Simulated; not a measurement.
# NdP2Ni2, PBE: a self-consistent calculation at fixed positions

Program: an electronic-structure code (development build), plane waves with its own PAW datasets. The cell is strained, with displaced atoms. It was generated, and needn't be a real material.

## Input

Lengths are in Å, energies in eV and positions fractional. Keys for the starting density, mixing and convergence are left out.

```yaml
crystal:
  lattice:
    - [-0.062885, 4.154989, 0.099055]
    - [3.994457, -0.062885, 0.070057]
    - [1.881715, 1.927184, -4.826086]
  atoms:
    - { symbol: Nd, position: [0.96097, 0.968707, 0.048877] }
    - { symbol: P, position: [0.403747, 0.361251, 0.288782] }
    - { symbol: P, position: [0.610783, 0.601791, 0.77905] }
    - { symbol: Ni, position: [0.743491, 0.303182, 0.492718] }
    - { symbol: Ni, position: [0.299359, 0.74917, 0.512178] }
kpoints:
  mp_grid: { grid: [5, 5, 4], shift: [0.0, 0.0, 0.5] }
magnetization:
  spin_polarized: true
scf:
  occupations: { method: fermi_dirac }
hamiltonian:
  pseudopotentials: { kind: paw }
  xc: pbe
basis:
  ecutwfc: 420
```

## Result

- Free energy: -20525.8721 eV per cell, -4105.1744 eV per atom (its zero depends on the PAW datasets)
- Energy extrapolated to zero smearing: -20525.7930 eV per cell
- Valence electrons: 60
- k-points at the start of the run: 50
- Spin: collinear
- Total spin moment of the cell: about 3.2 μB

Electrons near each atom are the smooth valence density's integral over a sphere (radii in Å: Nd 1.40, P 1.39, Ni 1.38). The spheres may overlap, only waves up to 11 Å⁻¹ are summed, and the values aren't ionic charges. The spin moments are the program's own, from other spheres that don't overlap.

| Atom | Electrons | Spin moment, μB |
|---|---|---|
| Nd 1 | 11.56 | 3.15 |
| P 2 | 5.06 | -0.01 |
| P 3 | 4.73 | -0.02 |
| Ni 4 | 18.05 | -0.04 |
| Ni 5 | 17.94 | -0.03 |

Long-wave Fourier components of the smooth valence density, as its integral over the cell times exp(-iG·r), in electrons:

| h k l | d, Å | Re | Im |
|---|---|---|---|
| 0 0 1 | 4.904 | -22.6 | -2.56 |
| 1 0 0 | 3.891 | -1.24 | 3.05 |
| 1 0 1 | 3.756 | 12.4 | -0.78 |
| 0 1 0 | 3.744 | -0.57 | 2.05 |
| 0 1 1 | 3.651 | 7.95 | -1.15 |
| 1 -1 0 | 2.924 | -15.7 | -1.02 |
| 1 1 1 | 2.832 | -16.2 | 8.58 |
| 1 0 -1 | 2.631 | 9.14 | 2.79 |
| 0 1 -1 | 2.575 | 11.9 | 2.23 |
| 1 -1 -1 | 2.521 | 28.7 | 2.87 |
| 1 1 0 | 2.517 | 28.6 | -5.13 |
| 1 0 2 | 2.509 | -0.88 | -1.48 |
| 1 -1 1 | 2.502 | 27.2 | -0.81 |
| 0 1 2 | 2.486 | 4.93 | -2.29 |

This state isn't known to be the ground state. An open f shell has many self-consistent states, and a run often ends in a higher one.
